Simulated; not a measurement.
# PdSeTe, PBE0: a self-consistent calculation at fixed positions

Program: an electronic-structure code (development build), plane waves with its own PAW datasets. The cell is a crystal's, with a point defect. It was generated, and needn't be a real material.

## Input

Lengths are in Å, energies in eV and positions fractional. Keys for the starting density, mixing and convergence are left out.

```yaml
crystal:
  lattice:
    - [2.071852, 3.456878, 0.032991]
    - [-1.865407, 3.337687, 0.014312]
    - [0.026563, 0.038839, 5.563598]
  atoms:
    - { symbol: Pd, position: [0.020648, 0.97321, 0.003514], spin: 1.0 }
    - { symbol: Se, position: [0.320306, 0.343507, 0.240105] }
    - { symbol: Te, position: [0.645477, 0.673093, 0.778641] }
kpoints:
  mp_grid: { grid: [3, 3, 2], shift: [0, 0, 0] }
magnetization:
  spin_polarized: true
scf:
  occupations: { method: fermi_dirac, width: 0.0133 }
hamiltonian:
  pseudopotentials: { kind: paw }
  xc: pbe0
basis:
  ecutwfc: 420
```

## Result

The hybrid ran on the mesh above. Its free energy and density were then corrected to a 5×5×3 mesh, by adding the change that a PBE run showed between the two meshes.

- Free energy: -19429.3286 eV per cell, -6476.4429 eV per atom (its zero depends on the PAW datasets)
- Valence electrons: 50
- k-points at the start of the run: 10
- Spin: collinear
- Total spin moment of the cell: about 0.1 μB

Electrons near each atom are the smooth valence density's integral over a sphere (radii in Å: Pd 1.40, Se 1.40, Te 1.40). The spheres may overlap, only waves up to 11 Å⁻¹ are summed, and the values aren't ionic charges. The spin moments are the program's own, from other spheres that don't overlap.

| Atom | Electrons | Spin moment, μB |
|---|---|---|
| Pd 1 | 17.51 | 0.06 |
| Se 2 | 14.90 | 0.01 |
| Te 3 | 14.09 | 0.00 |

Long-wave Fourier components of the smooth valence density, as the integral over the cell of the density times exp(-iG·r), in electrons:

| h k l | d, Å | Re | Im |
|---|---|---|---|
| 0 0 1 | 5.563 | 18.9 | -1.32 |
| 1 0 0 | 3.495 | 1.34 | -4.03 |
| 1 1 0 | 3.392 | 2.38 | 1.11 |
| 0 1 0 | 3.316 | 1.26 | 1.48 |
| 1 0 1 | 2.979 | -6.86 | -2.00 |
| 1 0 -1 | 2.940 | 26.9 | 0.34 |
| 1 1 1 | 2.914 | 27.5 | 1.06 |
| 1 1 -1 | 2.879 | -6.87 | -1.98 |
| 0 1 -1 | 2.849 | 26.3 | 1.21 |
| 0 1 1 | 2.847 | -6.59 | 4.25 |
| 0 0 2 | 2.781 | -7.50 | 1.40 |
| 1 0 2 | 2.192 | 12.9 | 0.20 |
| 1 1 2 | 2.165 | 18.1 | -1.90 |
| 1 0 -2 | 2.161 | 18.3 | 2.74 |

This state isn't known to be the ground state. The atoms' spin moments are those before the correction to the finer mesh.
